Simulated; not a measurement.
# Dy3BCe, PBE +U: a self-consistent calculation at fixed positions

Program: an electronic-structure code (development build), plane waves with its own PAW datasets. The cell is a known structure type with other elements put in, at an estimated volume. It was generated, and needn't be a real material.

## Input

Lengths are in Å, energies in eV and positions fractional. Keys for the starting density, mixing and convergence are left out.

```yaml
crystal:
  lattice:
    - [4.95311107, 0.0, 0.0]
    - [0.0, 4.95311107, 0.0]
    - [0.0, 0.0, 4.95311107]
  atoms:
    - { symbol: Dy, position: [0.0, 0.5, 0.5], spin: 5.0 }
    - { symbol: Dy, position: [0.5, 0.0, 0.5], spin: -5.0 }
    - { symbol: Dy, position: [0.5, 0.5, 0.0], spin: 5.0 }
    - { symbol: B, position: [0.5, 0.5, 0.5] }
    - { symbol: Ce, position: [0.0, 0.0, 0.0], spin: -1.0 }
kpoints:
  mp_grid: { grid: [4, 4, 4], shift: [0.5, 0.5, 0.5] }
magnetization:
  spin_polarized: true
scf:
  occupations: { method: methfessel_paxton, width: 0.0205 }
hamiltonian:
  pseudopotentials: { kind: paw }
  xc: pbe
  hubbard:
    projectors: all-electron-ortho-atomic
    sites:
      - { species: Ce, l: f, u_eff: 5.26 }
      - { species: Dy, l: f, u_eff: 2.03 }
basis:
  ecutwfc: 420
```

## Result

- Free energy: -38544.7889 eV per cell, -7708.9578 eV per atom (its zero depends on the PAW datasets)
- Energy extrapolated to zero smearing: -38544.7890 eV per cell
- Valence electrons: 75
- k-points at the start of the run: 32 (the crystal's symmetry wasn't imposed)
- Spin: collinear
- Total spin moment of the cell: about 3.9 μB

Electrons near each atom are the smooth valence density's integral over a sphere (radii in Å: Dy 1.40, B 1.15, Ce 1.40). The spheres may overlap, only waves up to 11 Å⁻¹ are summed, and the values aren't ionic charges. The spin moments are the program's own, from other spheres that don't overlap.

| Atom | Electrons | Spin moment, μB |
|---|---|---|
| Dy 1 | 17.94 | 4.89 |
| Dy 2 | 17.94 | -4.94 |
| Dy 3 | 17.94 | 4.90 |
| B 4 | 2.86 | -0.01 |
| Ce 5 | 9.43 | -1.04 |

Long-wave Fourier components of the smooth valence density, as its integral over the cell times exp(-iG·r), in electrons:

| h k l | d, Å | Re | Im |
|---|---|---|---|
| 0 0 1 | 4.953 | -10.6 | 0.00 |
| 0 1 0 | 4.953 | -10.6 | 0.00 |
| 1 0 0 | 4.953 | -10.6 | 0.00 |
| 0 1 1 | 3.502 | -6.28 | 0.00 |
| 0 1 -1 | 3.502 | -6.27 | 0.00 |
| 1 0 1 | 3.502 | -6.29 | 0.00 |
| 1 0 -1 | 3.502 | -6.28 | 0.00 |
| 1 1 0 | 3.502 | -6.28 | 0.00 |
| 1 -1 0 | 3.502 | -6.28 | 0.00 |
| 1 1 1 | 2.860 | 39.0 | 0.00 |
| 1 1 -1 | 2.860 | 39.0 | 0.00 |
| 1 -1 1 | 2.860 | 39.0 | 0.00 |
| 1 -1 -1 | 2.860 | 39.0 | 0.00 |
| 0 0 2 | 2.477 | 36.3 | 0.00 |

A later search on this cell and these settings reached a lower state, so the state above isn't the ground state. An open f shell has many self-consistent states, and a run often ends in a higher one.
